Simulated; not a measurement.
# Fe8Ho4, PBE: a self-consistent calculation at fixed positions

Program: an electronic-structure code (development build), plane waves with its own PAW datasets. The cell is strained, with displaced atoms. It was generated, and needn't be a real material.

## Input

Lengths are in Å, energies in eV and positions fractional. Keys for the starting density, mixing and convergence are left out.

```yaml
crystal:
  lattice:
    - [-3.771076, -0.120812, 3.729848]
    - [3.74171, 0.045658, 3.700482]
    - [0.16647, 7.208093, -0.075154]
  atoms:
    - { symbol: Fe, position: [0.973031, 0.262353, 0.617769] }
    - { symbol: Fe, position: [0.519169, 0.756843, 0.11391] }
    - { symbol: Fe, position: [0.227333, 0.505534, 0.876378] }
    - { symbol: Fe, position: [0.761241, 0.997579, 0.352217] }
    - { symbol: Fe, position: [0.226729, 0.012303, 0.370244] }
    - { symbol: Fe, position: [0.748143, 0.492203, 0.851301] }
    - { symbol: Fe, position: [0.008587, 0.729402, 0.654162] }
    - { symbol: Fe, position: [0.491687, 0.241209, 0.119918] }
    - { symbol: Ho, position: [0.971091, 0.027094, 0.001181] }
    - { symbol: Ho, position: [0.483723, 0.489209, 0.497582] }
    - { symbol: Ho, position: [0.979557, 0.495088, 0.256348] }
    - { symbol: Ho, position: [0.514288, 0.008893, 0.752588] }
kpoints:
  mp_grid: { grid: [4, 4, 3], shift: [0.0, 0.5, 0.0] }
magnetization:
  spin_polarized: false
scf:
  occupations: { method: fermi_dirac }
  lower_state_search: "off"
hamiltonian:
  pseudopotentials: { kind: paw }
  xc: pbe
basis:
  ecutwfc: 420
```

## Result

- Free energy: -81108.7410 eV per cell, -6759.0618 eV per atom (its zero depends on the PAW datasets)
- Energy extrapolated to zero smearing: -81107.2133 eV per cell
- Valence electrons: 212
- k-points at the start of the run: 24
- Spin: not polarised

Electrons near each atom are the smooth valence density's integral over a sphere (radii in Å: Fe 1.40, Ho 1.40). The spheres may overlap, only waves up to 11 Å⁻¹ are summed, and the values aren't ionic charges.

| Atom | Electrons |
|---|---|
| Fe 1 | 15.72 |
| Fe 2 | 15.61 |
| Fe 3 | 15.73 |
| Fe 4 | 15.69 |
| Fe 5 | 15.57 |
| Fe 6 | 15.77 |
| Fe 7 | 15.76 |
| Fe 8 | 15.66 |
| Ho 9 | 19.13 |
| Ho 10 | 19.07 |
| Ho 11 | 19.09 |
| Ho 12 | 19.09 |

Long-wave Fourier components of the smooth valence density, as its integral over the cell times exp(-iG·r), in electrons:

| h k l | d, Å | Re | Im |
|---|---|---|---|
| 0 0 1 | 7.202 | 2.59 | 1.60 |
| 1 0 0 | 5.299 | 4.58 | 8.18 |
| 0 1 0 | 5.262 | -1.78 | -6.96 |
| 1 0 -1 | 4.366 | -5.97 | -0.54 |
| 0 1 1 | 4.284 | -0.68 | -9.09 |
| 0 1 -1 | 4.214 | 3.90 | 12.2 |
| 1 0 1 | 4.177 | -6.32 | 7.92 |
| 1 -1 0 | 3.753 | -4.21 | 4.78 |
| 1 1 0 | 3.715 | -2.11 | 2.64 |
| 0 0 2 | 3.601 | -8.58 | 1.89 |
| 1 -1 -1 | 3.392 | -2.82 | 14.7 |
| 1 1 -1 | 3.329 | -0.04 | 1.77 |
| 1 1 1 | 3.274 | -7.24 | 2.45 |
| 1 -1 1 | 3.269 | 1.43 | -4.35 |

This state isn't known to be the ground state.
